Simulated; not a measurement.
# Ge4Er4Ru4, PBE: a self-consistent calculation at fixed positions

Program: an electronic-structure code (development build), plane waves with its own PAW datasets. The cell is a known structure type with other elements put in, then strained and with its atoms displaced. It was generated, and needn't be a real material.

## Input

Lengths are in Å, energies in eV and positions fractional. Keys for the starting density, mixing and convergence are left out.

```yaml
crystal:
  lattice:
    - [6.827088, 0.045074, -0.166744]
    - [0.028428, 4.310316, -0.030159]
    - [-0.181107, -0.051937, 7.518402]
  atoms:
    - { symbol: Ge, position: [0.291312, 0.242655, 0.407725] }
    - { symbol: Ge, position: [0.197021, 0.735663, 0.915705] }
    - { symbol: Ge, position: [0.803489, 0.212617, 0.08937] }
    - { symbol: Ge, position: [0.694476, 0.73802, 0.573695] }
    - { symbol: Er, position: [0.992386, 0.269438, 0.691632] }
    - { symbol: Er, position: [0.507617, 0.723138, 0.220827] }
    - { symbol: Er, position: [0.501304, 0.25131, 0.810161] }
    - { symbol: Er, position: [0.003772, 0.740731, 0.316948] }
    - { symbol: Ru, position: [0.197835, 0.273105, 0.091506] }
    - { symbol: Ru, position: [0.307349, 0.761321, 0.603669] }
    - { symbol: Ru, position: [0.692415, 0.263111, 0.40988] }
    - { symbol: Ru, position: [0.800706, 0.802033, 0.905584] }
kpoints:
  mp_grid: { grid: [3, 4, 3], shift: [0.5, 0.5, 0.0] }
magnetization:
  spin_polarized: false
scf:
  occupations: { method: fermi_dirac }
  lower_state_search: "off"
hamiltonian:
  pseudopotentials: { kind: paw }
  xc: pbe
basis:
  ecutwfc: 420
```

## Result

- Free energy: -89044.3906 eV per cell, -7420.3659 eV per atom (its zero depends on the PAW datasets)
- Energy extrapolated to zero smearing: -89043.2983 eV per cell
- Valence electrons: 208
- k-points at the start of the run: 18
- Spin: not polarised

Electrons near each atom are the smooth valence density's integral over a sphere (radii in Å: Ge 1.40, Er 1.40, Ru 1.40). The spheres may overlap, only waves up to 11 Å⁻¹ are summed, and the values aren't ionic charges.

| Atom | Electrons |
|---|---|
| Ge 1 | 13.24 |
| Ge 2 | 13.25 |
| Ge 3 | 13.36 |
| Ge 4 | 13.35 |
| Er 5 | 20.11 |
| Er 6 | 20.15 |
| Er 7 | 20.13 |
| Er 8 | 20.10 |
| Ru 9 | 15.27 |
| Ru 10 | 15.26 |
| Ru 11 | 15.35 |
| Ru 12 | 15.29 |

Long-wave Fourier components of the smooth valence density, as its integral over the cell times exp(-iG·r), in electrons:

| h k l | d, Å | Re | Im |
|---|---|---|---|
| 0 0 1 | 7.511 | -4.23 | -1.10 |
| 1 0 0 | 6.821 | -0.29 | 1.28 |
| 1 0 -1 | 5.176 | 3.15 | -1.99 |
| 1 0 1 | 4.932 | 3.45 | -0.44 |
| 0 1 0 | 4.310 | -2.90 | -0.41 |
| 0 1 -1 | 3.760 | -10.4 | -7.37 |
| 0 0 2 | 3.756 | -13.0 | 7.14 |
| 0 1 1 | 3.717 | 18.4 | -1.01 |
| 1 1 0 | 3.664 | 1.65 | 4.53 |
| 1 -1 0 | 3.623 | 0.86 | 5.98 |
| 2 0 0 | 3.410 | -4.13 | -2.66 |
| 1 0 -2 | 3.359 | 6.22 | 4.99 |
| 1 1 -1 | 3.343 | 3.38 | 12.0 |
| 1 -1 -1 | 3.281 | 1.43 | 12.3 |

This state isn't known to be the ground state.
